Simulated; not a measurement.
# Mg2O8Cu6, PBE: a self-consistent calculation at fixed positions

Program: an electronic-structure code (development build), plane waves with its own PAW datasets. The cell is a known structure type with other elements put in, at an estimated volume. It was generated, and needn't be a real material.

## Input

Lengths are in Å, energies in eV and positions fractional. Keys for the starting density, mixing and convergence are left out.

```yaml
crystal:
  lattice:
    - [2.982422, 0.0, 0.0]
    - [1.491211, -6.071227, 0.0]
    - [0.0, 0.0, -9.991236]
  atoms:
    - { symbol: Mg, position: [0.5, 0.0, 0.0] }
    - { symbol: Mg, position: [0.5, 0.0, 0.5] }
    - { symbol: O, position: [0.156, 0.688, 0.891] }
    - { symbol: O, position: [0.844, 0.312, 0.391] }
    - { symbol: O, position: [0.844, 0.312, 0.109] }
    - { symbol: O, position: [0.156, 0.688, 0.609] }
    - { symbol: O, position: [0.377, 0.246, 0.75] }
    - { symbol: O, position: [0.623, 0.754, 0.25] }
    - { symbol: Cu, position: [0.0149, 0.9702, 0.75] }
    - { symbol: Cu, position: [0.9851, 0.0298, 0.25] }
    - { symbol: O, position: [0.655, 0.69, 0.75] }
    - { symbol: O, position: [0.345, 0.31, 0.25] }
    - { symbol: Cu, position: [0.2002, 0.5996, 0.3927] }
    - { symbol: Cu, position: [0.7998, 0.4004, 0.8927] }
    - { symbol: Cu, position: [0.7998, 0.4004, 0.6073] }
    - { symbol: Cu, position: [0.2002, 0.5996, 0.1073] }
kpoints:
  mp_grid: { grid: [6, 3, 2], shift: [0.0, 0.5, 0.5] }
magnetization:
  spin_polarized: false
scf:
  occupations: { method: fermi_dirac, width: 0.0876 }
  lower_state_search: "off"
hamiltonian:
  pseudopotentials: { kind: paw }
  xc: pbe
basis:
  ecutwfc: 420
```

## Result

- Free energy: -48117.3258 eV per cell, -3007.3329 eV per atom (its zero depends on the PAW datasets)
- Energy extrapolated to zero smearing: -48117.1872 eV per cell
- Valence electrons: 182
- k-points at the start of the run: 10
- Spin: not polarised

Electrons near each atom are the smooth valence density's integral over a sphere (radii in Å: Mg 1.40, O 0.95, Cu 1.40). The spheres may overlap, only waves up to 11 Å⁻¹ are summed, and the values aren't ionic charges.

| Atom | Electrons |
|---|---|
| Mg 1 | 8.71 |
| Mg 2 | 8.71 |
| O 3 | 5.43 |
| O 4 | 5.43 |
| O 5 | 5.43 |
| O 6 | 5.43 |
| O 7 | 5.49 |
| O 8 | 5.49 |
| Cu 9 | 18.46 |
| Cu 10 | 18.46 |
| O 11 | 5.35 |
| O 12 | 5.35 |
| Cu 13 | 18.30 |
| Cu 14 | 18.30 |
| Cu 15 | 18.30 |
| Cu 16 | 18.30 |

Long-wave Fourier components of the smooth valence density, as its integral over the cell times exp(-iG·r), in electrons:

| h k l | d, Å | Re | Im |
|---|---|---|---|
| 0 1 0 | 6.071 | -17.1 | 0.00 |
| 0 1 1 | 5.188 | 6.91 | 0.00 |
| 0 1 -1 | 5.188 | -6.91 | 0.00 |
| 0 0 2 | 4.996 | -19.4 | 0.00 |
| 0 1 2 | 3.858 | -25.4 | 0.00 |
| 0 1 -2 | 3.858 | -25.4 | 0.00 |
| 0 2 0 | 3.036 | 31.7 | 0.00 |
| 0 1 3 | 2.920 | 20.7 | 0.00 |
| 0 1 -3 | 2.920 | -20.7 | 0.00 |
| 0 2 1 | 2.905 | -30.6 | 0.00 |
| 0 2 -1 | 2.905 | 30.6 | 0.00 |
| 1 0 0 | 2.896 | 30.9 | 0.00 |
| 1 1 0 | 2.896 | 30.9 | 0.00 |
| 1 0 1 | 2.782 | -22.9 | 0.00 |

This state isn't known to be the ground state.
